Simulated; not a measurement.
# V2F6, PBE +U: a self-consistent calculation at fixed positions

Program: an electronic-structure code (development build), plane waves with its own PAW datasets. The cell is a known structure type with other elements put in, at an estimated volume. It was generated, and needn't be a real material.

## Input

Lengths are in Å, energies in eV and positions fractional. Keys for the starting density, mixing and convergence are left out.

```yaml
crystal:
  lattice:
    - [0.0, 3.84298832, 3.84298832]
    - [3.84298832, 0.0, 3.84298832]
    - [3.84298832, 3.84298832, 0.0]
  symmetry: { detect: false, time_reversal: true }
  atoms:
    - { symbol: V, position: [0.0, 0.0, 0.0], spin: 2.0 }
    - { symbol: V, position: [0.5, 0.5, 0.5], spin: -2.0 }
    - { symbol: F, position: [0.75, 0.25, 0.25] }
    - { symbol: F, position: [0.25, 0.75, 0.75] }
    - { symbol: F, position: [0.25, 0.75, 0.25] }
    - { symbol: F, position: [0.75, 0.25, 0.75] }
    - { symbol: F, position: [0.25, 0.25, 0.75] }
    - { symbol: F, position: [0.75, 0.75, 0.25] }
kpoints:
  mp_grid: { grid: [4, 4, 4], shift: [0.0, 0.0, 0.0] }
magnetization:
  spin_polarized: true
scf:
  occupations: { method: gaussian, width: 0.0284 }
hamiltonian:
  pseudopotentials: { kind: paw }
  xc: pbe
  hubbard:
    projectors: all-electron-ortho-atomic
    sites: [{ species: V, l: d, u_eff: 6.6 }]
basis:
  ecutwfc: 420
```

## Result

- Free energy: -10674.7885 eV per cell, -1334.3486 eV per atom (its zero depends on the PAW datasets)
- Energy extrapolated to zero smearing: -10674.7885 eV per cell
- Valence electrons: 68
- k-points at the start of the run: 36
- Spin: collinear
- Total spin moment of the cell: about 0.0 μB

Electrons near each atom are the smooth valence density's integral over a sphere (radii in Å: V 1.40, F 0.96). The spheres may overlap, only waves up to 11 Å⁻¹ are summed, and the values aren't ionic charges. The spin moments are the program's own, from other spheres that don't overlap.

| Atom | Electrons | Spin moment, μB |
|---|---|---|
| V 1 | 12.89 | 1.53 |
| V 2 | 12.89 | -1.53 |
| F 3 | 6.80 | 0.00 |
| F 4 | 6.80 | 0.00 |
| F 5 | 6.80 | 0.00 |
| F 6 | 6.80 | 0.00 |
| F 7 | 6.80 | 0.00 |
| F 8 | 6.80 | 0.00 |

Long-wave Fourier components of the smooth valence density, as the integral over the cell of the density times exp(-iG·r), in electrons:

| h k l | d, Å | Re | Im |
|---|---|---|---|
| 1 0 0 | 4.438 | -0.04 | 0.00 |
| 0 0 1 | 4.438 | 0.04 | 0.00 |
| 1 1 0 | 3.843 | 30.8 | 0.00 |
| 0 1 1 | 3.843 | 30.8 | 0.00 |
| 1 0 1 | 3.843 | 30.8 | 0.00 |
| 0 1 -1 | 2.717 | 4.70 | 0.00 |
| 1 0 -1 | 2.717 | 4.82 | 0.00 |
| 1 2 1 | 2.717 | 4.59 | 0.00 |
| 1 -1 0 | 2.717 | 4.70 | 0.00 |
| 2 1 1 | 2.717 | 4.70 | 0.00 |
| 1 1 2 | 2.717 | 4.70 | 0.00 |
| 1 2 0 | 2.317 | 0.07 | 0.00 |
| 2 1 0 | 2.317 | -0.06 | 0.00 |
| 0 2 1 | 2.317 | -0.07 | 0.00 |

This state isn't known to be the ground state.
